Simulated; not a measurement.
# S4Zr2, PBE: a self-consistent calculation at fixed positions

Program: an electronic-structure code (development build), plane waves with its own PAW datasets. The cell is a known structure type with other elements put in, then strained and with its atoms displaced. It was generated, and needn't be a real material.

## Input

Lengths are in Å, energies in eV and positions fractional. Keys for the starting density, mixing and convergence are left out.

```yaml
crystal:
  lattice:
    - [3.73133, 0.035969, -0.008623]
    - [0.035969, 3.728013, 0.025219]
    - [-0.017593, 0.051452, 7.646287]
  atoms:
    - { symbol: S, position: [0.011503, 0.028592, 0.981646] }
    - { symbol: S, position: [0.507024, 0.551677, 0.061019] }
    - { symbol: S, position: [0.401025, 0.002087, 0.607644] }
    - { symbol: S, position: [0.012214, 0.662834, 0.403514] }
    - { symbol: Zr, position: [0.516404, 0.005504, 0.27216] }
    - { symbol: Zr, position: [0.988382, 0.504178, 0.740354] }
kpoints:
  mp_grid: { grid: [5, 5, 3], shift: [0.0, 0.5, 0.5] }
magnetization:
  spin_polarized: false
scf:
  occupations: { method: gaussian, width: 0.0488 }
  lower_state_search: "off"
hamiltonian:
  pseudopotentials: { kind: paw }
  xc: pbe
basis:
  ecutwfc: 420
```

## Result

- Free energy: -11981.0465 eV per cell, -1996.8411 eV per atom (its zero depends on the PAW datasets)
- Energy extrapolated to zero smearing: -11981.0442 eV per cell
- Valence electrons: 48
- k-points at the start of the run: 38
- Spin: not polarised

Electrons near each atom are the smooth valence density's integral over a sphere (radii in Å: S 1.32, Zr 1.40). The spheres may overlap, only waves up to 11 Å⁻¹ are summed, and the values aren't ionic charges.

| Atom | Electrons |
|---|---|
| S 1 | 5.42 |
| S 2 | 5.51 |
| S 3 | 5.47 |
| S 4 | 5.57 |
| Zr 5 | 10.26 |
| Zr 6 | 9.96 |

Long-wave Fourier components of the smooth valence density, as its integral over the cell times exp(-iG·r), in electrons:

| h k l | d, Å | Re | Im |
|---|---|---|---|
| 0 0 1 | 7.646 | -0.37 | -1.02 |
| 0 0 2 | 3.823 | -6.38 | -0.68 |
| 1 0 0 | 3.731 | 0.63 | -1.16 |
| 0 1 0 | 3.727 | 1.86 | 3.46 |
| 0 1 1 | 3.368 | 0.38 | -10.6 |
| 1 0 -1 | 3.359 | -1.22 | -9.95 |
| 1 0 1 | 3.347 | 1.43 | 12.7 |
| 0 1 -1 | 3.333 | -3.00 | 6.89 |
| 0 1 2 | 2.687 | -0.32 | 1.58 |
| 1 0 -2 | 2.676 | 1.87 | -4.93 |
| 1 0 2 | 2.664 | -0.31 | 2.39 |
| 1 1 0 | 2.663 | -8.87 | -0.11 |
| 0 1 -2 | 2.651 | 1.86 | -0.18 |
| 1 -1 0 | 2.612 | -8.69 | -2.15 |

This state isn't known to be the ground state.
